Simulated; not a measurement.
# ZnMgC2O6, PBE: a self-consistent calculation at fixed positions

Program: an electronic-structure code (development build), plane waves with its own PAW datasets. The cell is a crystal's, with a point defect. It was generated, and needn't be a real material.

## Input

Lengths are in Å, energies in eV and positions fractional. Keys for the starting density, mixing and convergence are left out.

```yaml
crystal:
  lattice:
    - [2.331635, 4.025668, -0.028991]
    - [-2.320333, 4.019143, -0.023749]
    - [-0.00943, -2.714497, 5.019294]
  atoms:
    - { symbol: Zn, position: [0.005212, 0.003957, 0.002919] }
    - { symbol: Mg, position: [0.49862, 0.49556, 0.497638] }
    - { symbol: C, position: [0.252242, 0.254127, 0.746489] }
    - { symbol: C, position: [0.75084, 0.744764, 0.251789] }
    - { symbol: O, position: [0.513812, 0.985853, 0.748161] }
    - { symbol: O, position: [0.261948, 0.520685, 0.750089] }
    - { symbol: O, position: [0.966517, 0.241977, 0.740725] }
    - { symbol: O, position: [0.453726, 0.042334, 0.236393] }
    - { symbol: O, position: [0.749401, 0.458762, 0.255818] }
    - { symbol: O, position: [0.030585, 0.743089, 0.24213] }
kpoints:
  mp_grid: { grid: [5, 5, 4], shift: [0.5, 0.5, 0.0] }
magnetization:
  spin_polarized: false
scf:
  occupations: { method: fermi_dirac }
  lower_state_search: "off"
hamiltonian:
  pseudopotentials: { kind: paw }
  xc: pbe
basis:
  ecutwfc: 420
```

## Result

- Free energy: -9151.0660 eV per cell, -915.1066 eV per atom (its zero depends on the PAW datasets)
- Energy extrapolated to zero smearing: -9151.0660 eV per cell
- Valence electrons: 66
- k-points at the start of the run: 51
- Spin: not polarised

Electrons near each atom are the smooth valence density's integral over a sphere (radii in Å: Zn 1.40, Mg 1.40, C 1.06, O 0.95). The spheres may overlap, only waves up to 11 Å⁻¹ are summed, and the values aren't ionic charges.

| Atom | Electrons |
|---|---|
| Zn 1 | 11.48 |
| Mg 2 | 9.54 |
| C 3 | 6.12 |
| C 4 | 5.27 |
| O 5 | 6.08 |
| O 6 | 6.05 |
| O 7 | 5.93 |
| O 8 | 5.88 |
| O 9 | 5.92 |
| O 10 | 5.93 |

Long-wave Fourier components of the smooth valence density, as its integral over the cell times exp(-iG·r), in electrons:

| h k l | d, Å | Re | Im |
|---|---|---|---|
| 0 0 1 | 5.001 | 1.82 | -0.23 |
| 1 1 -1 | 3.898 | 1.41 | -0.09 |
| 1 0 0 | 3.885 | 1.18 | -1.29 |
| 0 1 0 | 3.881 | 1.49 | -2.02 |
| 1 0 -1 | 3.564 | 5.60 | 0.03 |
| 0 1 -1 | 3.552 | 6.31 | 0.02 |
| 1 1 0 | 3.526 | 6.43 | -0.19 |
| 1 1 -2 | 2.761 | 22.9 | -0.96 |
| 0 1 1 | 2.737 | 24.0 | 0.81 |
| 1 0 1 | 2.735 | 23.1 | -1.11 |
| 0 0 2 | 2.501 | -12.5 | -1.42 |
| 1 0 -2 | 2.417 | 1.84 | 0.98 |
| 0 1 -2 | 2.411 | 1.37 | 2.22 |
| 1 1 1 | 2.390 | 0.53 | -0.23 |

This state isn't known to be the ground state.
